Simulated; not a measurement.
# Li3BrO, r2SCAN: a self-consistent calculation at fixed positions

Program: an electronic-structure code (development build), plane waves with its own PAW datasets. The cell is strained, with displaced atoms. It was generated, and needn't be a real material.

## Input

Lengths are in Å, energies in eV and positions fractional. Keys for the starting density, mixing and convergence are left out.

```yaml
crystal:
  lattice:
    - [4.007658, -0.011414, 0.086033]
    - [-0.011414, 3.8258, -0.00605]
    - [0.086033, -0.00605, 3.978259]
  atoms:
    - { symbol: Li, position: [0.503534, 0.979656, 0.00574] }
    - { symbol: Li, position: [0.990715, 0.513178, 0.998765] }
    - { symbol: Li, position: [0.998366, 0.996654, 0.481768] }
    - { symbol: Br, position: [0.507296, 0.506615, 0.49245] }
    - { symbol: O, position: [0.995607, 0.00583, 0.006381] }
kpoints:
  mp_grid: { grid: [5, 5, 5], shift: [0.5, 0.0, 0.5] }
magnetization:
  spin_polarized: false
scf:
  occupations: { method: fermi_dirac, width: 0.0802 }
  lower_state_search: "off"
hamiltonian:
  pseudopotentials: { kind: paw }
  xc: r2scan
basis:
  ecutwfc: 500
```

## Result

- Free energy: -3983.3930 eV per cell, -796.6786 eV per atom (its zero depends on the PAW datasets)
- Energy extrapolated to zero smearing: -3983.3930 eV per cell
- Valence electrons: 22
- k-points at the start of the run: 63
- Spin: not polarised

Electrons near each atom are the smooth valence density's integral over a sphere (radii in Å: Li 1.40, Br 1.40, O 0.95). The spheres may overlap, only waves up to 11 Å⁻¹ are summed, and the values aren't ionic charges.

| Atom | Electrons |
|---|---|
| Li 1 | 3.15 |
| Li 2 | 3.41 |
| Li 3 | 3.23 |
| Br 4 | 6.22 |
| O 5 | 5.73 |

Long-wave Fourier components of the smooth valence density, as the integral over the cell of the density times exp(-iG·r), in electrons:

| h k l | d, Å | Re | Im |
|---|---|---|---|
| 1 0 0 | 4.005 | 3.25 | 0.55 |
| 0 0 1 | 3.975 | 3.28 | -0.73 |
| 0 1 0 | 3.826 | 3.31 | 0.47 |
| 1 0 1 | 2.884 | 5.48 | -0.06 |
| 1 -1 0 | 2.774 | 5.15 | 0.27 |
| 1 0 -1 | 2.763 | 5.07 | 0.32 |
| 0 1 -1 | 2.761 | 5.05 | 0.42 |
| 1 1 0 | 2.759 | 5.06 | -0.35 |
| 0 1 1 | 2.753 | 5.05 | -0.27 |
| 1 -1 1 | 2.310 | -2.64 | -0.09 |
| 1 1 1 | 2.296 | -2.66 | -0.44 |
| 1 -1 -1 | 2.242 | -2.58 | 0.61 |
| 1 1 -1 | 2.238 | -2.56 | 0.26 |
| 2 0 0 | 2.002 | 8.24 | 0.24 |

This state isn't known to be the ground state.
